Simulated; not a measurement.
# RhHo, HSE06: a self-consistent calculation at fixed positions

Program: an electronic-structure code (development build), plane waves with its own PAW datasets. The cell is a known structure type with other elements put in, at an estimated volume. It was generated, and needn't be a real material.

## Input

Lengths are in Å, energies in eV and positions fractional. Keys for the starting density, mixing and convergence are left out.

```yaml
crystal:
  lattice:
    - [3.393054, 0.0, 0.0]
    - [0.0, 3.393054, 0.0]
    - [0.0, 0.0, 3.393054]
  atoms:
    - { symbol: Rh, position: [0.0, 0.0, 0.0] }
    - { symbol: Ho, position: [0.5, 0.5, 0.5] }
kpoints:
  mp_grid: { grid: [3, 3, 3], shift: [0, 0, 0] }
magnetization:
  spin_polarized: false
scf:
  occupations: { method: cold, width: 0.0157 }
hamiltonian:
  pseudopotentials: { kind: paw }
  xc: hse06
basis:
  ecutwfc: 420
```

## Result

The hybrid ran on the mesh above. Its free energy and density were then corrected to a 5×5×5 mesh, by adding the change that a PBE run showed between the two meshes.

- Free energy: -17721.6314 eV per cell, -8860.8157 eV per atom (its zero depends on the PAW datasets)
- Valence electrons: 38
- Spin: not polarised

Electrons near each atom are the smooth valence density's integral over a sphere (radii in Å: Rh 1.40, Ho 1.40). The spheres may overlap, only waves up to 11 Å⁻¹ are summed, and the values aren't ionic charges.

| Atom | Electrons |
|---|---|
| Rh 1 | 16.31 |
| Ho 2 | 18.92 |

Long-wave Fourier components of the smooth valence density, as its integral over the cell times exp(-iG·r), in electrons:

| h k l | d, Å | Re | Im |
|---|---|---|---|
| 0 0 1 | 3.393 | -2.68 | 0.00 |
| 0 1 0 | 3.393 | -2.68 | 0.00 |
| 1 0 0 | 3.393 | -2.68 | 0.00 |
| 0 1 1 | 2.399 | 19.8 | 0.00 |
| 0 1 -1 | 2.399 | 19.8 | 0.00 |
| 1 0 1 | 2.399 | 19.8 | 0.00 |
| 1 0 -1 | 2.399 | 19.8 | 0.00 |
| 1 1 0 | 2.399 | 19.8 | 0.00 |
| 1 -1 0 | 2.399 | 19.8 | 0.00 |
| 1 1 1 | 1.959 | -2.69 | 0.00 |
| 1 1 -1 | 1.959 | -2.69 | 0.00 |
| 1 -1 1 | 1.959 | -2.69 | 0.00 |
| 1 -1 -1 | 1.959 | -2.69 | 0.00 |
| 0 0 2 | 1.696 | 12.3 | 0.00 |

This state isn't known to be the ground state.
